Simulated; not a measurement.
# EuIrIn4Ge2, PBE: a self-consistent calculation at fixed positions

Program: an electronic-structure code (development build), plane waves with its own PAW datasets. The cell is a crystal's, with a point defect. It was generated, and needn't be a real material.

## Input

Lengths are in Å, energies in eV and positions fractional. Keys for the starting density, mixing and convergence are left out.

```yaml
crystal:
  lattice:
    - [4.683541, -0.004621, -0.007231]
    - [-0.004621, 4.742462, -0.033551]
    - [-0.014257, -0.06615, 9.371894]
  atoms:
    - { symbol: Eu, position: [0.98391, 0.004313, 0.494732] }
    - { symbol: Ir, position: [0.003779, 0.993497, 0.000745] }
    - { symbol: In, position: [0.994991, 0.491012, 0.171466] }
    - { symbol: In, position: [0.508075, 0.991002, 0.169454] }
    - { symbol: Ge, position: [0.985455, 0.492909, 0.826248] }
    - { symbol: In, position: [0.482774, 0.004725, 0.836777] }
    - { symbol: In, position: [0.504064, 0.502906, 0.357037] }
    - { symbol: Ge, position: [0.494148, 0.493118, 0.642488] }
kpoints:
  mp_grid: { grid: [4, 4, 2], shift: [0.5, 0.0, 0.5] }
magnetization:
  spin_polarized: false
scf:
  occupations: { method: fermi_dirac }
  lower_state_search: "off"
hamiltonian:
  pseudopotentials: { kind: paw }
  xc: pbe
basis:
  ecutwfc: 420
```

## Result

- Free energy: -51677.5325 eV per cell, -6459.6916 eV per atom (its zero depends on the PAW datasets)
- Energy extrapolated to zero smearing: -51677.0463 eV per cell
- Valence electrons: 114
- k-points at the start of the run: 16
- Spin: not polarised

Electrons near each atom are the smooth valence density's integral over a sphere (radii in Å: Eu 1.40, Ir 1.40, In 1.40, Ge 1.40). The spheres may overlap, only waves up to 11 Å⁻¹ are summed, and the values aren't ionic charges.

| Atom | Electrons |
|---|---|
| Eu 1 | 14.65 |
| Ir 2 | 15.82 |
| In 3 | 11.46 |
| In 4 | 11.46 |
| Ge 5 | 12.59 |
| In 6 | 11.39 |
| In 7 | 11.59 |
| Ge 8 | 12.77 |

Long-wave Fourier components of the smooth valence density, as its integral over the cell times exp(-iG·r), in electrons:

| h k l | d, Å | Re | Im |
|---|---|---|---|
| 0 0 1 | 9.371 | 8.51 | 1.22 |
| 0 1 0 | 4.742 | 3.00 | -0.94 |
| 0 0 2 | 4.686 | -0.68 | 0.66 |
| 1 0 0 | 4.684 | 6.15 | 1.61 |
| 0 1 -1 | 4.255 | 12.5 | 4.26 |
| 0 1 1 | 4.207 | 14.9 | -2.89 |
| 1 0 -1 | 4.195 | 12.8 | -1.07 |
| 1 0 1 | 4.184 | 15.2 | -1.18 |
| 0 1 -2 | 3.357 | 27.8 | -0.79 |
| 1 -1 0 | 3.336 | 5.00 | 0.00 |
| 1 1 0 | 3.329 | 5.04 | -1.38 |
| 1 0 -2 | 3.318 | 23.1 | -3.38 |
| 0 1 2 | 3.310 | 27.6 | 1.98 |
| 1 0 2 | 3.307 | 23.0 | 4.06 |

This state isn't known to be the ground state.
